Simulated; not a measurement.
# Rb2KF6V, r2SCAN: a self-consistent calculation at fixed positions

Program: an electronic-structure code (development build), plane waves with its own PAW datasets. The cell is a slab in vacuum. It was generated, and needn't be a real material.

## Input

Lengths are in Å, energies in eV and positions fractional. Keys for the starting density, mixing and convergence are left out.

```yaml
crystal:
  lattice:
    - [6.337428, 0.0, 0.0]
    - [-2.923053, 13.776714, 0.0]
    - [0.0, 0.0, 18.69314242]
  atoms:
    - { symbol: Rb, position: [0.282747, 0.488065, 0.51677203] }
    - { symbol: Rb, position: [0.452907, 0.801074, 0.46370504] }
    - { symbol: K, position: [0.885369, 0.64093, 0.48712634] }
    - { symbol: F, position: [0.937578, 0.307818, 0.47443995] }
    - { symbol: F, position: [0.806067, 0.467395, 0.5209805] }
    - { symbol: F, position: [0.829112, 0.986277, 0.50645826] }
    - { symbol: F, position: [0.971215, 0.812666, 0.45471221] }
    - { symbol: F, position: [0.262957, 0.98421, 0.51001892] }
    - { symbol: F, position: [0.481653, 0.311519, 0.46942833] }
    - { symbol: V, position: [0.723118, 0.329685, 0.5452878], spin: 2.0 }
kpoints:
  mp_grid: { grid: [3, 2, 1], shift: [0.0, 0.5, 0.0] }
magnetization:
  spin_polarized: true
scf:
  occupations: { method: fermi_dirac, width: 0.0331 }
hamiltonian:
  pseudopotentials: { kind: paw }
  xc: r2scan
efield:
  axis: 3
  dipole_correction: true
  amplitude: 0.292
basis:
  ecutwfc: 500
```

## Result

- Free energy: -15872.9200 eV per cell, -1587.2920 eV per atom (its zero depends on the PAW datasets)
- Energy extrapolated to zero smearing: -15872.9185 eV per cell
- Valence electrons: 82
- k-points at the start of the run: 3
- Spin: collinear
- Total spin moment of the cell: about 2.0 μB

Electrons near each atom are the smooth valence density's integral over a sphere (radii in Å: Rb 1.40, K 1.40, F 0.96, V 1.40). The spheres may overlap, only waves up to 11 Å⁻¹ are summed, and the values aren't ionic charges. The spin moments are the program's own, from other spheres that don't overlap.

| Atom | Electrons | Spin moment, μB |
|---|---|---|
| Rb 1 | 7.42 | 0.00 |
| Rb 2 | 7.42 | 0.00 |
| K 3 | 7.86 | 0.00 |
| F 4 | 6.68 | -0.01 |
| F 5 | 6.74 | 0.02 |
| F 6 | 6.47 | -0.52 |
| F 7 | 6.65 | 0.00 |
| F 8 | 6.47 | -0.51 |
| F 9 | 6.66 | -0.01 |
| V 10 | 12.03 | 2.05 |

Long-wave Fourier components of the smooth valence density, as its integral over the cell times exp(-iG·r), in electrons:

| h k l | d, Å | Re | Im |
|---|---|---|---|
| 0 0 1 | 18.693 | -79.7 | -1.24 |
| 0 1 0 | 13.777 | -11.6 | -4.04 |
| 0 1 1 | 11.090 | 16.0 | 1.29 |
| 0 1 -1 | 11.090 | 6.35 | 6.55 |
| 0 0 2 | 9.347 | 73.0 | 2.39 |
| 0 1 2 | 7.735 | -18.9 | 1.25 |
| 0 1 -2 | 7.735 | -1.13 | -8.38 |
| 0 2 0 | 6.888 | -1.36 | 27.5 |
| 0 2 1 | 6.463 | 0.88 | -21.1 |
| 0 2 -1 | 6.463 | 0.51 | -31.7 |
| 0 0 3 | 6.231 | -63.1 | -3.31 |
| 1 0 0 | 6.199 | 7.28 | 15.8 |
| 1 -1 0 | 6.151 | -9.13 | -15.8 |
| 1 0 1 | 5.884 | -9.69 | -16.0 |

This state isn't known to be the ground state.
